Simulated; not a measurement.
# Os, r2SCAN: a self-consistent calculation at fixed positions

Program: an electronic-structure code (development build), plane waves with its own PAW datasets. The cell is a known structure type with other elements put in, then strained and with its atoms displaced. It was generated, and needn't be a real material.

## Input

Lengths are in Å, energies in eV and positions fractional. Keys for the starting density, mixing and convergence are left out.

```yaml
crystal:
  lattice:
    - [-0.019993, 1.992718, 1.994181]
    - [1.961019, -0.027253, 2.001441]
    - [1.968829, 2.007787, -0.035063]
  atoms:
    - { symbol: Os, position: [0.115051, 0.002746, 0.92332] }
kpoints:
  mp_grid: { grid: [8, 8, 8], shift: [0.5, 0.0, 0.5] }
magnetization:
  spin_polarized: false
scf:
  occupations: { method: fermi_dirac }
  lower_state_search: "off"
hamiltonian:
  pseudopotentials: { kind: paw }
  xc: r2scan
basis:
  ecutwfc: 500
```

## Result

- Free energy: -11397.1968 eV per cell, -11397.1968 eV per atom (its zero depends on the PAW datasets)
- Energy extrapolated to zero smearing: -11397.1798 eV per cell
- Valence electrons: 16
- k-points at the start of the run: 256
- Spin: not polarised

Electrons near each atom are the smooth valence density's integral over a sphere (radii in Å: Os 1.40). The spheres may overlap, only waves up to 11 Å⁻¹ are summed, and the values aren't ionic charges.

| Atom | Electrons |
|---|---|
| Os 1 | 14.77 |

Long-wave Fourier components of the smooth valence density, as its integral over the cell times exp(-iG·r), in electrons:

| h k l | d, Å | Re | Im |
|---|---|---|---|
| 0 0 1 | 2.333 | 5.80 | 3.03 |
| 0 1 0 | 2.320 | 6.49 | -0.11 |
| 1 0 0 | 2.310 | 4.83 | -4.26 |
| 1 1 1 | 2.279 | 6.10 | -1.61 |
| 1 1 0 | 2.015 | 3.79 | -3.46 |
| 1 0 1 | 2.014 | 4.99 | -1.23 |
| 0 1 1 | 1.975 | 4.42 | 2.21 |
| 0 1 -1 | 1.440 | 2.01 | -1.10 |
| 1 0 -1 | 1.420 | 0.79 | -2.06 |
| 1 -1 0 | 1.414 | 1.65 | -1.41 |
| 2 1 1 | 1.409 | 1.19 | -1.77 |
| 1 1 2 | 1.405 | 2.07 | 0.47 |
| 1 2 1 | 1.401 | 2.02 | -0.57 |
| 1 1 -1 | 1.224 | 0.41 | -1.13 |

This state isn't known to be the ground state.
